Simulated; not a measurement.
# NBrSr2, r2SCAN: a self-consistent calculation at fixed positions

Program: an electronic-structure code (development build), plane waves with its own PAW datasets. The cell is a known structure type with other elements put in, at an estimated volume. It was generated, and needn't be a real material.

## Input

Lengths are in Å, energies in eV and positions fractional. Keys for the starting density, mixing and convergence are left out.

```yaml
crystal:
  lattice:
    - [1.977876, 3.425776, 0.0]
    - [-1.977876, 3.425776, 0.0]
    - [0.0, -2.28385, 7.086194]
  atoms:
    - { symbol: "N", position: [0.5, 0.5, 0.5] }
    - { symbol: Br, position: [0.0, 0.0, 0.0] }
    - { symbol: Sr, position: [0.2308, 0.2308, 0.6924] }
    - { symbol: Sr, position: [0.7692, 0.7692, 0.3076] }
kpoints:
  mp_grid: { grid: [5, 5, 3], shift: [0.5, 0.5, 0.0] }
magnetization:
  spin_polarized: false
scf:
  occupations: { method: fermi_dirac }
  lower_state_search: "off"
hamiltonian:
  pseudopotentials: { kind: paw }
  xc: r2scan
basis:
  ecutwfc: 500
```

## Result

- Free energy: -10293.9127 eV per cell, -2573.4782 eV per atom (its zero depends on the PAW datasets)
- Energy extrapolated to zero smearing: -10293.9127 eV per cell
- Valence electrons: 32
- k-points at the start of the run: 24
- Spin: not polarised

Electrons near each atom are the smooth valence density's integral over a sphere (radii in Å: N 1.02, Br 1.40, Sr 1.40). The spheres may overlap, only waves up to 11 Å⁻¹ are summed, and the values aren't ionic charges.

| Atom | Electrons |
|---|---|
| N 1 | 4.68 |
| Br 2 | 6.20 |
| Sr 3 | 8.10 |
| Sr 4 | 8.10 |

Long-wave Fourier components of the smooth valence density, as its integral over the cell times exp(-iG·r), in electrons:

| h k l | d, Å | Re | Im |
|---|---|---|---|
| 0 0 1 | 7.086 | -4.95 | 0.00 |
| 0 0 2 | 3.543 | -0.45 | 0.00 |
| 0 1 0 | 3.382 | 0.81 | 0.00 |
| 1 1 -1 | 3.382 | 0.81 | 0.00 |
| 1 0 0 | 3.382 | 0.81 | 0.00 |
| 1 1 0 | 3.261 | -2.74 | 0.00 |
| 0 1 -1 | 3.261 | -2.74 | 0.00 |
| 1 0 -1 | 3.261 | -2.74 | 0.00 |
| 0 1 1 | 2.879 | 14.0 | 0.00 |
| 1 0 1 | 2.879 | 14.0 | 0.00 |
| 1 1 -2 | 2.879 | 14.0 | 0.00 |
| 0 1 -2 | 2.668 | 3.66 | 0.00 |
| 1 1 1 | 2.668 | 3.66 | 0.00 |
| 1 0 -2 | 2.668 | 3.66 | 0.00 |

This state isn't known to be the ground state.
